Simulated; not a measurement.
# Ba2Ti2O6, r2SCAN +U: a self-consistent calculation at fixed positions

Program: an electronic-structure code (development build), plane waves with its own PAW datasets. The cell matches entry 9014230 of the Crystallography Open Database, at 1.002 times its volume per atom.

## Input

Lengths are in Å, energies in eV and positions fractional. Keys for the starting density, mixing and convergence are left out.

```yaml
crystal:
  lattice:
    - [4.01737194, 4.00616471, 0.0]
    - [3.9949975, -4.00616471, 0.0]
    - [0.01118722, 0.0111572, 4.0061547]
  atoms:
    - { symbol: Ba, position: [0.0, 0.0, 0.0] }
    - { symbol: Ba, position: [0.5, 0.5, 0.0] }
    - { symbol: Ti, position: [0.488, 0.0, 0.488] }
    - { symbol: Ti, position: [0.988, 0.5, 0.488] }
    - { symbol: O, position: [0.0116, 0.5, 0.0195] }
    - { symbol: O, position: [0.5116, 0.0, 0.0195] }
    - { symbol: O, position: [0.26555, 0.75395, 0.5116] }
    - { symbol: O, position: [0.76555, 0.25395, 0.5116] }
    - { symbol: O, position: [0.26555, 0.24605, 0.5116] }
    - { symbol: O, position: [0.76555, 0.74605, 0.5116] }
kpoints:
  mp_grid: { grid: [3, 3, 5], shift: [0.5, 0.0, 0.0] }
magnetization:
  spin_polarized: true
scf:
  occupations: { method: gaussian, width: 0.0582 }
hamiltonian:
  pseudopotentials: { kind: paw }
  xc: r2scan
  hubbard:
    projectors: all-electron-ortho-atomic
    sites: [{ species: Ti, l: d, u_eff: 3.22 }]
basis:
  ecutwfc: 500
```

## Result

- Free energy: -20362.1419 eV per cell, -2036.2142 eV per atom (its zero depends on the PAW datasets)
- Energy extrapolated to zero smearing: -20362.1419 eV per cell
- Valence electrons: 80
- k-points at the start of the run: 16
- Spin: collinear, with every site's spin moment under 0.01 μB

Electrons near each atom are the smooth valence density's integral over a sphere (radii in Å: Ba 1.40, Ti 1.40, O 0.95). The spheres may overlap, only waves up to 11 Å⁻¹ are summed, and the values aren't ionic charges.

| Atom | Electrons |
|---|---|
| Ba 1 | 7.44 |
| Ba 2 | 7.44 |
| Ti 3 | 11.77 |
| Ti 4 | 11.77 |
| O 5 | 5.77 |
| O 6 | 5.77 |
| O 7 | 5.77 |
| O 8 | 5.77 |
| O 9 | 5.77 |
| O 10 | 5.77 |

Long-wave Fourier components of the smooth valence density, as its integral over the cell times exp(-iG·r), in electrons:

| h k l | d, Å | Re | Im |
|---|---|---|---|
| 0 0 1 | 4.006 | -16.9 | -1.09 |
| 1 1 0 | 4.006 | -16.9 | -1.09 |
| 1 -1 0 | 4.006 | -16.9 | -1.09 |
| 1 1 1 | 2.837 | 11.0 | 4.27 |
| 1 -1 1 | 2.837 | 11.0 | 4.27 |
| 2 0 0 | 2.837 | 11.0 | 4.27 |
| 1 1 -1 | 2.829 | 10.8 | 0.00 |
| 1 -1 -1 | 2.829 | 10.8 | 0.00 |
| 0 2 0 | 2.829 | 10.8 | 0.00 |
| 2 0 1 | 2.319 | 13.9 | -8.52 |
| 0 2 1 | 2.311 | 14.3 | -2.85 |
| 0 2 -1 | 2.311 | 14.3 | 2.85 |
| 2 0 -1 | 2.311 | 14.3 | -2.85 |
| 0 0 2 | 2.003 | 29.4 | -1.90 |

This state isn't known to be the ground state.
